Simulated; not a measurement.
# Te6Pr2, PBE +U: a self-consistent calculation at fixed positions

Program: an electronic-structure code (development build), plane waves with its own PAW datasets. The cell is strained, with displaced atoms. It was generated, and needn't be a real material.

## Input

Lengths are in Å, energies in eV and positions fractional. Keys for the starting density, mixing and convergence are left out.

```yaml
crystal:
  lattice:
    - [4.393468, -0.001608, -0.006216]
    - [2.201513, -12.961502, -0.041257]
    - [0.006221, -0.012852, -4.361229]
  atoms:
    - { symbol: Te, position: [0.201266, 0.399766, 0.726482], spin: 0.0 }
    - { symbol: Te, position: [0.635482, 0.587945, 0.268436], spin: 0.0 }
    - { symbol: Te, position: [0.978634, 0.86135, 0.234366], spin: 0.0 }
    - { symbol: Te, position: [0.83685, 0.138582, 0.751151], spin: 0.0 }
    - { symbol: Pr, position: [0.092916, 0.66178, 0.758759], spin: 2.0 }
    - { symbol: Pr, position: [0.733968, 0.334737, 0.240904], spin: -2.0 }
    - { symbol: Te, position: [0.315143, 0.133696, 0.260702], spin: 0.0 }
    - { symbol: Te, position: [0.479494, 0.858667, 0.74656], spin: 0.0 }
kpoints:
  mp_grid: { grid: [4, 2, 4], shift: [0.0, 0.0, 0.0] }
magnetization:
  spin_polarized: true
scf:
  occupations: { method: fermi_dirac }
hamiltonian:
  pseudopotentials: { kind: paw }
  xc: pbe
  hubbard:
    projectors: all-electron-ortho-atomic
    sites: [{ species: Pr, l: f, u_eff: 4.58 }]
basis:
  ecutwfc: 420
```

## Result

- Free energy: -55755.6187 eV per cell, -6969.4523 eV per atom (its zero depends on the PAW datasets)
- Energy extrapolated to zero smearing: -55755.6037 eV per cell
- Valence electrons: 122
- k-points at the start of the run: 20
- Spin: collinear
- Total spin moment of the cell: about 0.0 μB

Electrons near each atom are the smooth valence density's integral over a sphere (radii in Å: Te 1.40, Pr 1.40). The spheres may overlap, only waves up to 11 Å⁻¹ are summed, and the values aren't ionic charges. The spin moments are the program's own, from other spheres that don't overlap.

| Atom | Electrons | Spin moment, μB |
|---|---|---|
| Te 1 | 14.22 | 0.01 |
| Te 2 | 14.21 | -0.01 |
| Te 3 | 14.03 | -0.01 |
| Te 4 | 14.04 | 0.01 |
| Pr 5 | 10.31 | 2.02 |
| Pr 6 | 10.33 | -2.01 |
| Te 7 | 14.03 | 0.01 |
| Te 8 | 14.03 | -0.01 |

Long-wave Fourier components of the smooth valence density, as its integral over the cell times exp(-iG·r), in electrons:

| h k l | d, Å | Re | Im |
|---|---|---|---|
| 0 1 0 | 12.960 | 1.57 | -0.65 |
| 0 2 0 | 6.480 | -8.21 | 0.40 |
| 0 0 1 | 4.361 | -2.07 | 0.02 |
| 1 1 0 | 4.332 | 0.53 | -2.03 |
| 1 0 0 | 4.331 | 3.12 | 0.51 |
| 0 3 0 | 4.320 | -19.7 | -0.38 |
| 0 1 1 | 4.141 | 1.89 | 1.53 |
| 0 1 -1 | 4.126 | 2.56 | 1.46 |
| 1 2 0 | 3.917 | 2.11 | 0.80 |
| 1 -1 0 | 3.915 | 2.99 | 0.53 |
| 0 2 1 | 3.628 | -9.23 | -1.26 |
| 0 2 -1 | 3.608 | 6.22 | 3.35 |
| 1 3 0 | 3.353 | -13.7 | -8.59 |
| 1 -2 0 | 3.350 | -11.1 | -4.06 |

This state isn't known to be the ground state. An open f shell has many self-consistent states, and a run often ends in a higher one.
